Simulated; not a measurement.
# SrF5SeCr, PBE: a self-consistent calculation at fixed positions

Program: an electronic-structure code (development build), plane waves with its own PAW datasets. The cell is a crystal's, with a point defect. It was generated, and needn't be a real material.

## Input

Lengths are in Å, energies in eV and positions fractional. Keys for the starting density, mixing and convergence are left out.

```yaml
crystal:
  lattice:
    - [3.865574, 2.391627, 2.589203]
    - [-3.686293, 2.257532, 2.430935]
    - [-0.026489, -4.292168, 2.189825]
  atoms:
    - { symbol: Sr, position: [0.472378, 0.496629, 0.486465] }
    - { symbol: F, position: [0.261125, 0.893514, 0.257201] }
    - { symbol: F, position: [0.278248, 0.241168, 0.917519] }
    - { symbol: F, position: [0.927161, 0.264999, 0.281086] }
    - { symbol: F, position: [0.721392, 0.102277, 0.74685] }
    - { symbol: F, position: [0.099582, 0.744353, 0.698652] }
    - { symbol: Se, position: [0.744468, 0.694616, 0.088068] }
    - { symbol: Cr, position: [0.044562, 0.033417, 0.997898] }
kpoints:
  mp_grid: { grid: [4, 4, 4], shift: [0.5, 0.0, 0.0] }
magnetization:
  spin_polarized: false
scf:
  occupations: { method: fermi_dirac, width: 0.012 }
  lower_state_search: "off"
hamiltonian:
  pseudopotentials: { kind: paw }
  xc: pbe
basis:
  ecutwfc: 420
```

## Result

- Free energy: -16436.0123 eV per cell, -2054.5015 eV per atom (its zero depends on the PAW datasets)
- Energy extrapolated to zero smearing: -16436.0072 eV per cell
- Valence electrons: 75
- k-points at the start of the run: 32
- Spin: not polarised

Electrons near each atom are the smooth valence density's integral over a sphere (radii in Å: Sr 1.40, F 0.96, Se 1.40, Cr 1.40). The spheres may overlap, only waves up to 11 Å⁻¹ are summed, and the values aren't ionic charges.

| Atom | Electrons |
|---|---|
| Sr 1 | 7.98 |
| F 2 | 6.72 |
| F 3 | 6.78 |
| F 4 | 6.68 |
| F 5 | 6.66 |
| F 6 | 6.68 |
| Se 7 | 15.02 |
| Cr 8 | 15.16 |

Long-wave Fourier components of the smooth valence density, as its integral over the cell times exp(-iG·r), in electrons:

| h k l | d, Å | Re | Im |
|---|---|---|---|
| 1 0 0 | 5.092 | 12.0 | 2.08 |
| 0 1 0 | 4.834 | 9.40 | 4.15 |
| 0 0 1 | 4.637 | 17.8 | -4.42 |
| 1 0 -1 | 3.851 | 8.52 | 5.37 |
| 1 -1 0 | 3.772 | 18.4 | -5.01 |
| 0 1 -1 | 3.744 | 7.60 | -1.59 |
| 1 1 0 | 3.289 | 8.31 | -7.28 |
| 1 0 1 | 3.120 | 13.1 | 2.72 |
| 1 1 -1 | 3.111 | 9.95 | -11.3 |
| 0 1 1 | 3.053 | 15.0 | 4.49 |
| 1 -1 1 | 2.930 | 19.5 | -8.49 |
| 1 -1 -1 | 2.922 | 19.8 | -0.81 |
| 2 0 0 | 2.546 | -8.81 | -3.90 |
| 2 0 -1 | 2.458 | -18.6 | -5.11 |

This state isn't known to be the ground state.
